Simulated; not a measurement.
# GdScMgBi2, a composed functional: a self-consistent calculation at fixed positions

Program: an electronic-structure code (development build), plane waves with its own PAW datasets. The cell is a crystal's, with a point defect. It was generated, and needn't be a real material.

## Input

Lengths are in Å, energies in eV and positions fractional. Keys for the starting density, mixing and convergence are left out.

```yaml
crystal:
  lattice:
    - [4.806594, -0.011293, 0.016502]
    - [-2.413077, 4.181576, -0.000874]
    - [0.02673, 0.013797, 7.817109]
  atoms:
    - { symbol: Gd, position: [0.999764, 0.005031, 0.991356] }
    - { symbol: Sc, position: [0.31303, 0.647945, 0.656896] }
    - { symbol: Mg, position: [0.658789, 0.329268, 0.337752] }
    - { symbol: Bi, position: [0.372055, 0.680425, 0.243421] }
    - { symbol: Bi, position: [0.630345, 0.302225, 0.71603] }
kpoints:
  mp_grid: { grid: [4, 4, 3], shift: [0.5, 0.0, 0.0] }
magnetization:
  spin_polarized: false
scf:
  occupations: { method: fermi_dirac }
  lower_state_search: "off"
hamiltonian:
  pseudopotentials: { kind: paw }
  xc: { exchange: { b88: 0.68, pbe: 0.32 }, correlation: pbesol }
basis:
  ecutwfc: 420
```

## Result

- Free energy: -38317.0704 eV per cell, -7663.4141 eV per atom (its zero depends on the PAW datasets)
- Energy extrapolated to zero smearing: -38316.5846 eV per cell
- Valence electrons: 69
- k-points at the start of the run: 24
- Spin: not polarised

Electrons near each atom are the smooth valence density's integral over a sphere (radii in Å: Gd 1.40, Sc 1.40, Mg 1.40, Bi 1.40). The spheres may overlap, only waves up to 11 Å⁻¹ are summed, and the values aren't ionic charges.

| Atom | Electrons |
|---|---|
| Gd 1 | 15.80 |
| Sc 2 | 9.53 |
| Mg 3 | 8.90 |
| Bi 4 | 13.05 |
| Bi 5 | 13.14 |

Long-wave Fourier components of the smooth valence density, as its integral over the cell times exp(-iG·r), in electrons:

| h k l | d, Å | Re | Im |
|---|---|---|---|
| 0 0 1 | 7.817 | 3.63 | 0.95 |
| 0 1 0 | 4.176 | -3.29 | -1.52 |
| 1 -1 0 | 4.174 | -3.48 | 0.80 |
| 1 0 0 | 4.157 | -8.79 | -0.45 |
| 0 0 2 | 3.909 | -13.2 | -3.60 |
| 0 1 1 | 3.689 | 24.1 | 3.39 |
| 1 -1 1 | 3.689 | 23.3 | 2.35 |
| 1 0 1 | 3.682 | 14.4 | 0.68 |
| 0 1 -1 | 3.678 | 9.96 | 1.04 |
| 1 -1 -1 | 3.676 | 10.7 | 2.95 |
| 1 0 -1 | 3.659 | 19.6 | -3.55 |
| 1 -1 2 | 2.859 | 26.7 | 2.79 |
| 1 0 2 | 2.859 | 14.1 | 2.43 |
| 0 1 2 | 2.859 | 25.9 | 3.01 |

This state isn't known to be the ground state.
